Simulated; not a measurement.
# Zn7Na8Sb8, a composed functional: a self-consistent calculation at fixed positions

Program: an electronic-structure code (development build), plane waves with its own PAW datasets. The cell is a crystal's, with a point defect. It was generated, and needn't be a real material.

## Input

Lengths are in Å, energies in eV and positions fractional. Keys for the starting density, mixing and convergence are left out.

```yaml
crystal:
  lattice:
    - [8.919212, 0.023785, 0.067819]
    - [0.023785, 8.965411, -0.049323]
    - [0.057203, -0.041602, 7.477213]
  atoms:
    - { symbol: Zn, position: [0.369867, 0.123812, 0.496235] }
    - { symbol: Zn, position: [0.376656, 0.630555, 0.502615] }
    - { symbol: Zn, position: [0.870951, 0.624939, 0.504704] }
    - { symbol: Zn, position: [0.114975, 0.376439, 0.512774] }
    - { symbol: Zn, position: [0.121638, 0.871462, 0.501341] }
    - { symbol: Zn, position: [0.624929, 0.367406, 0.502049] }
    - { symbol: Zn, position: [0.614906, 0.870297, 0.498554] }
    - { symbol: Na, position: [0.120751, 0.117123, 0.15576] }
    - { symbol: Na, position: [0.112479, 0.627405, 0.160171] }
    - { symbol: Na, position: [0.622932, 0.134112, 0.154417] }
    - { symbol: Na, position: [0.640815, 0.627977, 0.152727] }
    - { symbol: Na, position: [0.371661, 0.377264, 0.849842] }
    - { symbol: Na, position: [0.372541, 0.879745, 0.845085] }
    - { symbol: Na, position: [0.875914, 0.367287, 0.841915] }
    - { symbol: Na, position: [0.878721, 0.885119, 0.847233] }
    - { symbol: Sb, position: [0.124761, 0.129334, 0.727338] }
    - { symbol: Sb, position: [0.109931, 0.621435, 0.735066] }
    - { symbol: Sb, position: [0.629297, 0.134601, 0.719561] }
    - { symbol: Sb, position: [0.628196, 0.629467, 0.729842] }
    - { symbol: Sb, position: [0.373975, 0.379279, 0.293303] }
    - { symbol: Sb, position: [0.367654, 0.883187, 0.271073] }
    - { symbol: Sb, position: [0.87463, 0.375608, 0.286701] }
    - { symbol: Sb, position: [0.869234, 0.866731, 0.266535] }
kpoints:
  mp_grid: { grid: [2, 2, 3], shift: [0.0, 0.5, 0.5] }
magnetization:
  spin_polarized: false
scf:
  occupations: { method: fermi_dirac }
  lower_state_search: "off"
hamiltonian:
  pseudopotentials: { kind: paw }
  xc: { exchange: b88, correlation: pbe }
basis:
  ecutwfc: 420
```

## Result

- Free energy: -87252.8126 eV per cell, -3793.6005 eV per atom (its zero depends on the PAW datasets)
- Energy extrapolated to zero smearing: -87252.7027 eV per cell
- Valence electrons: 276
- k-points at the start of the run: 6
- Spin: not polarised

Electrons near each atom are the smooth valence density's integral over a sphere (radii in Å: Zn 1.40, Na 1.40, Sb 1.40). The spheres may overlap, only waves up to 11 Å⁻¹ are summed, and the values aren't ionic charges.

| Atom | Electrons |
|---|---|
| Zn 1 | 11.17 |
| Zn 2 | 11.10 |
| Zn 3 | 11.19 |
| Zn 4 | 11.18 |
| Zn 5 | 11.10 |
| Zn 6 | 11.20 |
| Zn 7 | 11.11 |
| Na 8 | 8.22 |
| Na 9 | 8.24 |
| Na 10 | 8.21 |
| Na 11 | 8.24 |
| Na 12 | 8.21 |
| Na 13 | 8.22 |
| Na 14 | 8.25 |
| Na 15 | 8.24 |
| Sb 16 | 13.14 |
| Sb 17 | 13.18 |
| Sb 18 | 13.12 |
| Sb 19 | 13.17 |
| Sb 20 | 13.18 |
| Sb 21 | 13.17 |
| Sb 22 | 13.16 |
| Sb 23 | 13.13 |

Long-wave Fourier components of the smooth valence density, as its integral over the cell times exp(-iG·r), in electrons:

| h k l | d, Å | Re | Im |
|---|---|---|---|
| 0 1 0 | 8.965 | -8.04 | 7.36 |
| 1 0 0 | 8.918 | -4.77 | -5.72 |
| 0 0 1 | 7.476 | -58.2 | 1.55 |
| 1 1 0 | 6.340 | -12.8 | -1.92 |
| 1 -1 0 | 6.306 | -1.24 | -14.4 |
| 0 1 -1 | 5.773 | 7.08 | -3.18 |
| 1 0 1 | 5.773 | 9.06 | 8.87 |
| 0 1 1 | 5.710 | 11.6 | -6.56 |
| 1 0 -1 | 5.687 | 8.86 | 6.21 |
| 1 -1 1 | 4.865 | -1.06 | 9.52 |
| 1 1 1 | 4.843 | 10.9 | 1.90 |
| 1 1 -1 | 4.828 | 9.78 | 1.24 |
| 1 -1 -1 | 4.776 | 5.10 | 9.60 |
| 0 2 0 | 4.482 | -3.57 | 9.87 |

This state isn't known to be the ground state.
